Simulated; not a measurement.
# FeNi3, a composed functional: a self-consistent calculation at fixed positions

Program: an electronic-structure code (development build), plane waves with its own PAW datasets. The cell matches entry 9013941 of the Crystallography Open Database, at 0.973 times its volume per atom.

## Input

Lengths are in Å, energies in eV and positions fractional. Keys for the starting density, mixing and convergence are left out.

```yaml
crystal:
  lattice:
    - [3.512725, 0.0, 0.0]
    - [0.0, 3.512725, 0.0]
    - [0.0, 0.0, 3.512725]
  atoms:
    - { symbol: Fe, position: [0.0, 0.0, 0.0], spin: 4.0 }
    - { symbol: Ni, position: [0.0, 0.5, 0.5], spin: -2.0 }
    - { symbol: Ni, position: [0.5, 0.0, 0.5], spin: 2.0 }
    - { symbol: Ni, position: [0.5, 0.5, 0.0], spin: -2.0 }
kpoints:
  mp_grid: { grid: [3, 3, 3], shift: [0, 0, 0] }
magnetization:
  spin_polarized: true
scf:
  occupations: { method: methfessel_paxton, width: 0.0321 }
hamiltonian:
  pseudopotentials: { kind: paw }
  xc: { preset: r2scan0, exx: 0.089 }
basis:
  ecutwfc: 500
```

## Result

The hybrid ran on the mesh above. Its free energy and density were then corrected to a 5×5×5 mesh, by adding the change that an r2SCAN run showed between the two meshes.

- Free energy: -22018.0371 eV per cell, -5504.5093 eV per atom (its zero depends on the PAW datasets)
- Valence electrons: 70
- k-points at the start of the run: 6
- Spin: collinear
- Total spin moment of the cell: about 5.0 μB

Electrons near each atom are the smooth valence density's integral over a sphere (radii in Å: Fe 1.40, Ni 1.38). The spheres may overlap, only waves up to 11 Å⁻¹ are summed, and the values aren't ionic charges. The spin moments are the program's own, from other spheres that don't overlap.

| Atom | Electrons | Spin moment, μB |
|---|---|---|
| Fe 1 | 15.92 | 3.24 |
| Ni 2 | 18.12 | 0.54 |
| Ni 3 | 18.12 | 0.57 |
| Ni 4 | 18.12 | 0.54 |

Long-wave Fourier components of the smooth valence density, as its integral over the cell times exp(-iG·r), in electrons:

| h k l | d, Å | Re | Im |
|---|---|---|---|
| 0 0 1 | 3.513 | -2.29 | 0.00 |
| 0 1 0 | 3.513 | -2.29 | 0.00 |
| 1 0 0 | 3.513 | -2.29 | 0.00 |
| 0 1 1 | 2.484 | -2.27 | 0.00 |
| 0 1 -1 | 2.484 | -2.27 | 0.00 |
| 1 0 1 | 2.484 | -2.27 | 0.00 |
| 1 0 -1 | 2.484 | -2.27 | 0.00 |
| 1 1 0 | 2.484 | -2.27 | 0.00 |
| 1 -1 0 | 2.484 | -2.27 | 0.00 |
| 1 1 1 | 2.028 | 40.2 | 0.00 |
| 1 1 -1 | 2.028 | 40.2 | 0.00 |
| 1 -1 1 | 2.028 | 40.2 | 0.00 |
| 1 -1 -1 | 2.028 | 40.2 | 0.00 |
| 0 0 2 | 1.756 | 35.2 | 0.00 |

This state isn't known to be the ground state.
